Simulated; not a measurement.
# B3N6NaSr4, PBEsol: a self-consistent calculation at fixed positions

Program: an electronic-structure code (development build), plane waves with its own PAW datasets. The cell matches entry 8103450 of the Crystallography Open Database, at 0.987 times its volume per atom.

## Input

Lengths are in Å, energies in eV and positions fractional. Keys for the starting density, mixing and convergence are left out.

```yaml
crystal:
  lattice:
    - [-3.768078, 3.768078, 3.768078]
    - [3.768078, -3.768078, 3.768078]
    - [3.768078, 3.768078, -3.768078]
  atoms:
    - { symbol: B, position: [0.0, 0.5, 0.5] }
    - { symbol: B, position: [0.5, 0.0, 0.5] }
    - { symbol: B, position: [0.5, 0.5, 0.0] }
    - { symbol: "N", position: [0.0, 0.325, 0.325] }
    - { symbol: "N", position: [0.325, 0.0, 0.325] }
    - { symbol: "N", position: [0.0, 0.675, 0.675] }
    - { symbol: "N", position: [0.675, 0.0, 0.675] }
    - { symbol: "N", position: [0.325, 0.325, 0.0] }
    - { symbol: "N", position: [0.675, 0.675, 0.0] }
    - { symbol: Na, position: [0.0, 0.0, 0.0] }
    - { symbol: Sr, position: [0.5, 0.5, 0.5] }
    - { symbol: Sr, position: [0.5, 0.0, 0.0] }
    - { symbol: Sr, position: [0.0, 0.0, 0.5] }
    - { symbol: Sr, position: [0.0, 0.5, 0.0] }
kpoints:
  mp_grid: { grid: [4, 4, 4], shift: [0.0, 0.0, 0.0] }
magnetization:
  spin_polarized: false
scf:
  occupations: { method: methfessel_paxton, width: 0.0157 }
  lower_state_search: "off"
hamiltonian:
  pseudopotentials: { kind: paw }
  xc: pbesol
basis:
  ecutwfc: 420
```

## Result

- Free energy: -18188.9300 eV per cell, -1299.2093 eV per atom (its zero depends on the PAW datasets)
- Energy extrapolated to zero smearing: -18188.9300 eV per cell
- Valence electrons: 88
- k-points at the start of the run: 8
- Spin: not polarised

Electrons near each atom are the smooth valence density's integral over a sphere (radii in Å: B 1.15, N 1.02, Na 1.40, Sr 1.40). The spheres may overlap, only waves up to 11 Å⁻¹ are summed, and the values aren't ionic charges.

| Atom | Electrons |
|---|---|
| B 1 | 4.59 |
| B 2 | 4.59 |
| B 3 | 4.59 |
| N 4 | 5.09 |
| N 5 | 5.09 |
| N 6 | 5.09 |
| N 7 | 5.09 |
| N 8 | 5.09 |
| N 9 | 5.09 |
| Na 10 | 8.53 |
| Sr 11 | 8.07 |
| Sr 12 | 8.07 |
| Sr 13 | 8.07 |
| Sr 14 | 8.07 |

Long-wave Fourier components of the smooth valence density, as its integral over the cell times exp(-iG·r), in electrons:

| h k l | d, Å | Re | Im |
|---|---|---|---|
| 0 0 1 | 5.329 | 6.66 | 0.00 |
| 0 1 0 | 5.329 | 6.66 | 0.00 |
| 0 1 -1 | 5.329 | 6.66 | 0.00 |
| 1 0 0 | 5.329 | 6.66 | 0.00 |
| 1 0 -1 | 5.329 | 6.66 | 0.00 |
| 1 -1 0 | 5.329 | 6.66 | 0.00 |
| 1 1 -1 | 3.768 | 0.54 | 0.00 |
| 1 -1 1 | 3.768 | 0.54 | 0.00 |
| 1 -1 -1 | 3.768 | 0.54 | 0.00 |
| 0 1 1 | 3.077 | -5.49 | 0.00 |
| 0 1 -2 | 3.077 | -5.49 | 0.00 |
| 0 2 -1 | 3.077 | -5.49 | 0.00 |
| 1 0 1 | 3.077 | -5.49 | 0.00 |
| 1 0 -2 | 3.077 | -5.49 | 0.00 |

This state isn't known to be the ground state.
